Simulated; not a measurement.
# Ru5I6S2, r2SCAN: a self-consistent calculation at fixed positions

Program: an electronic-structure code (development build), plane waves with its own PAW datasets. The cell is a known structure type with other elements put in, at an estimated volume. It was generated, and needn't be a real material.

## Input

Lengths are in Å, energies in eV and positions fractional. Keys for the starting density, mixing and convergence are left out.

```yaml
crystal:
  lattice:
    - [0.0, 4.155503, 0.0]
    - [6.714176, -2.077751, 0.0]
    - [1.906184, 0.0, -13.49481]
  atoms:
    - { symbol: Ru, position: [0.0, 0.0, 0.0] }
    - { symbol: I, position: [0.3637, 0.7274, 0.936] }
    - { symbol: I, position: [0.6363, 0.2726, 0.064] }
    - { symbol: I, position: [0.1185, 0.237, 0.7957] }
    - { symbol: I, position: [0.8815, 0.763, 0.2043] }
    - { symbol: Ru, position: [0.1266, 0.2532, 0.5367] }
    - { symbol: Ru, position: [0.8734, 0.7468, 0.4633] }
    - { symbol: Ru, position: [0.2164, 0.4328, 0.2394] }
    - { symbol: Ru, position: [0.7836, 0.5672, 0.7606] }
    - { symbol: S, position: [0.2803, 0.5606, 0.4057] }
    - { symbol: S, position: [0.7197, 0.4394, 0.5943] }
    - { symbol: I, position: [0.4266, 0.8532, 0.6435] }
    - { symbol: I, position: [0.5734, 0.1468, 0.3565] }
kpoints:
  mp_grid: { grid: [5, 3, 2], shift: [0.5, 0.0, 0.0] }
magnetization:
  spin_polarized: false
scf:
  occupations: { method: methfessel_paxton, width: 0.0164 }
  lower_state_search: "off"
hamiltonian:
  pseudopotentials: { kind: paw }
  xc: r2scan
basis:
  ecutwfc: 500
```

## Result

- Free energy: -76424.7148 eV per cell, -5878.8242 eV per atom (its zero depends on the PAW datasets)
- Energy extrapolated to zero smearing: -76424.7148 eV per cell
- Valence electrons: 194
- k-points at the start of the run: 16
- Spin: not polarised

Electrons near each atom are the smooth valence density's integral over a sphere (radii in Å: Ru 1.40, I 1.40, S 1.32). The spheres may overlap, only waves up to 11 Å⁻¹ are summed, and the values aren't ionic charges.

| Atom | Electrons |
|---|---|
| Ru 1 | 14.60 |
| I 2 | 15.02 |
| I 3 | 15.02 |
| I 4 | 14.98 |
| I 5 | 14.98 |
| Ru 6 | 14.65 |
| Ru 7 | 14.65 |
| Ru 8 | 14.59 |
| Ru 9 | 14.59 |
| S 10 | 5.19 |
| S 11 | 5.19 |
| I 12 | 15.00 |
| I 13 | 15.00 |

Long-wave Fourier components of the smooth valence density, as its integral over the cell times exp(-iG·r), in electrons:

| h k l | d, Å | Re | Im |
|---|---|---|---|
| 0 0 1 | 13.495 | -2.91 | 0.00 |
| 0 0 2 | 6.747 | 4.09 | 0.00 |
| 0 1 0 | 6.648 | -5.41 | 0.00 |
| 0 1 1 | 6.325 | 1.69 | 0.00 |
| 0 1 -1 | 5.658 | 10.7 | 0.00 |
| 0 1 2 | 5.106 | 25.4 | 0.00 |
| 0 0 3 | 4.498 | 3.43 | 0.00 |
| 0 1 -2 | 4.436 | 22.9 | 0.00 |
| 0 1 3 | 3.994 | 5.65 | 0.00 |
| 1 0 0 | 3.966 | 11.4 | 0.00 |
| 1 -1 0 | 3.966 | 11.4 | 0.00 |
| 1 0 1 | 3.849 | 9.77 | 0.00 |
| 1 -1 -1 | 3.849 | 9.77 | 0.00 |
| 1 -1 1 | 3.763 | -7.51 | 0.00 |

This state isn't known to be the ground state.
